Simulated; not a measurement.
# Cs4Cu2Cl4Mn4, PBE: a self-consistent calculation at fixed positions

Program: an electronic-structure code (development build), plane waves with its own PAW datasets. The cell is a known structure type with other elements put in, then strained and with its atoms displaced. It was generated, and needn't be a real material.

## Input

Lengths are in Å, energies in eV and positions fractional. Keys for the starting density, mixing and convergence are left out.

```yaml
crystal:
  lattice:
    - [-0.02769, 6.848716, 0.047766]
    - [7.685022, -3.455428, -0.128053]
    - [0.093069, -0.047884, -6.774332]
  atoms:
    - { symbol: Cs, position: [0.357344, 0.716026, 0.998723] }
    - { symbol: Cs, position: [0.130291, 0.266638, 0.482107] }
    - { symbol: Cs, position: [0.625176, 0.279977, 0.97924] }
    - { symbol: Cs, position: [0.912532, 0.740449, 0.491557] }
    - { symbol: Cu, position: [0.993364, 0.995132, 0.015882] }
    - { symbol: Cu, position: [0.526356, 0.994438, 0.504633] }
    - { symbol: Cl, position: [0.262727, 0.025478, 0.783215] }
    - { symbol: Cl, position: [0.308961, 0.018196, 0.298694] }
    - { symbol: Cl, position: [0.798691, 0.996023, 0.227071] }
    - { symbol: Cl, position: [0.679265, 0.967407, 0.733565] }
    - { symbol: Mn, position: [0.157896, 0.297822, 0.996069] }
    - { symbol: Mn, position: [0.337558, 0.683091, 0.515316] }
    - { symbol: Mn, position: [0.83248, 0.687038, 0.026799] }
    - { symbol: Mn, position: [0.685456, 0.313616, 0.504929] }
kpoints:
  mp_grid: { grid: [3, 3, 3], shift: [0.5, 0.0, 0.0] }
magnetization:
  spin_polarized: false
scf:
  occupations: { method: fermi_dirac }
  lower_state_search: "off"
hamiltonian:
  pseudopotentials: { kind: paw }
  xc: pbe
basis:
  ecutwfc: 420
```

## Result

- Free energy: -55828.6562 eV per cell, -3987.7612 eV per atom (its zero depends on the PAW datasets)
- Energy extrapolated to zero smearing: -55827.7754 eV per cell
- Valence electrons: 162
- k-points at the start of the run: 14
- Spin: not polarised

Electrons near each atom are the smooth valence density's integral over a sphere (radii in Å: Cs 1.40, Cu 1.40, Cl 1.28, Mn 1.40). The spheres may overlap, only waves up to 11 Å⁻¹ are summed, and the values aren't ionic charges.

| Atom | Electrons |
|---|---|
| Cs 1 | 6.73 |
| Cs 2 | 6.75 |
| Cs 3 | 6.75 |
| Cs 4 | 6.75 |
| Cu 5 | 19.07 |
| Cu 6 | 19.41 |
| Cl 7 | 6.28 |
| Cl 8 | 6.36 |
| Cl 9 | 6.47 |
| Cl 10 | 6.54 |
| Mn 11 | 14.06 |
| Mn 12 | 14.03 |
| Mn 13 | 14.04 |
| Mn 14 | 14.00 |

Long-wave Fourier components of the smooth valence density, as its integral over the cell times exp(-iG·r), in electrons:

| h k l | d, Å | Re | Im |
|---|---|---|---|
| 0 1 0 | 7.669 | 36.2 | 0.33 |
| 0 0 1 | 6.772 | -0.53 | -1.47 |
| 1 -1 0 | 6.271 | -0.74 | 3.32 |
| 1 0 0 | 6.235 | -0.07 | 2.63 |
| 0 1 1 | 5.146 | 1.06 | -1.78 |
| 0 1 -1 | 5.009 | -1.38 | 0.53 |
| 1 -1 -1 | 4.657 | 54.8 | 2.96 |
| 1 0 -1 | 4.590 | 40.4 | 5.96 |
| 1 0 1 | 4.583 | 45.9 | -8.77 |
| 1 -1 1 | 4.548 | 50.9 | -9.84 |
| 1 -2 0 | 4.112 | 3.12 | 3.63 |
| 1 1 0 | 4.082 | -2.70 | 1.00 |
| 0 2 0 | 3.834 | -1.70 | -0.21 |
| 1 -2 -1 | 3.563 | 2.75 | -2.28 |

This state isn't known to be the ground state.
